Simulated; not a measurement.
# CaAl2Ge2Rb2Na2S2, PBE: a self-consistent calculation at fixed positions

Program: an electronic-structure code (development build), plane waves with its own PAW datasets. The cell is a stack of two films. It was generated, and needn't be a real material.

## Input

Lengths are in Å, energies in eV and positions fractional. Keys for the starting density, mixing and convergence are left out.

```yaml
crystal:
  lattice:
    - [7.572793, -0.011728, -0.135943]
    - [0.007061, -4.63064, -0.017432]
    - [-0.168969, 0.035987, 9.235093]
  atoms:
    - { symbol: Ca, position: [0.732937, 0.674862, 0.056905] }
    - { symbol: Al, position: [0.36496, 0.150114, 0.179249] }
    - { symbol: Al, position: [0.103527, 0.641651, 0.301965] }
    - { symbol: Ge, position: [0.993269, 0.1551, 0.179523] }
    - { symbol: Ge, position: [0.47253, 0.659914, 0.303961] }
    - { symbol: Rb, position: [0.760498, 0.360545, 0.528925] }
    - { symbol: Rb, position: [0.468549, 0.879317, 0.804776] }
    - { symbol: Na, position: [0.114346, 0.882837, 0.525502] }
    - { symbol: Na, position: [0.119157, 0.375548, 0.810921] }
    - { symbol: S, position: [0.325276, 0.350313, 0.521317] }
    - { symbol: S, position: [0.907464, 0.874004, 0.803435] }
kpoints:
  mp_grid: { grid: [3, 4, 2], shift: [0.0, 0.0, 0.0] }
magnetization:
  spin_polarized: false
scf:
  occupations: { method: fermi_dirac }
  lower_state_search: "off"
hamiltonian:
  pseudopotentials: { kind: paw }
  xc: pbe
basis:
  ecutwfc: 420
```

## Result

- Free energy: -22796.2948 eV per cell, -2072.3904 eV per atom (its zero depends on the PAW datasets)
- Energy extrapolated to zero smearing: -22796.2313 eV per cell
- Valence electrons: 92
- k-points at the start of the run: 14
- Spin: not polarised

Electrons near each atom are the smooth valence density's integral over a sphere (radii in Å: Ca 1.40, Al 1.40, Ge 1.40, Rb 1.40, Na 1.40, S 1.32). The spheres may overlap, only waves up to 11 Å⁻¹ are summed, and the values aren't ionic charges.

| Atom | Electrons |
|---|---|
| Ca 1 | 8.37 |
| Al 2 | 1.79 |
| Al 3 | 1.92 |
| Ge 4 | 12.78 |
| Ge 5 | 12.79 |
| Rb 6 | 7.48 |
| Rb 7 | 7.47 |
| Na 8 | 8.42 |
| Na 9 | 8.24 |
| S 10 | 5.19 |
| S 11 | 5.23 |

Long-wave Fourier components of the smooth valence density, as its integral over the cell times exp(-iG·r), in electrons:

| h k l | d, Å | Re | Im |
|---|---|---|---|
| 0 0 1 | 9.230 | -4.04 | -8.32 |
| 1 0 0 | 7.569 | 7.16 | -2.93 |
| 1 0 -1 | 5.960 | 2.00 | 5.32 |
| 1 0 1 | 5.752 | 7.56 | 13.5 |
| 0 1 0 | 4.630 | -1.69 | 5.58 |
| 0 0 2 | 4.615 | -9.71 | -0.82 |
| 0 1 -1 | 4.152 | 1.82 | -1.89 |
| 0 1 1 | 4.126 | 4.91 | 3.62 |
| 1 0 -2 | 4.005 | -5.72 | 20.0 |
| 1 1 0 | 3.955 | 7.13 | -20.7 |
| 1 -1 0 | 3.945 | 14.6 | 15.4 |
| 1 0 2 | 3.878 | 10.1 | -5.56 |
| 2 0 0 | 3.784 | 15.3 | -1.85 |
| 1 1 -1 | 3.669 | -3.03 | 12.4 |

This state isn't known to be the ground state.
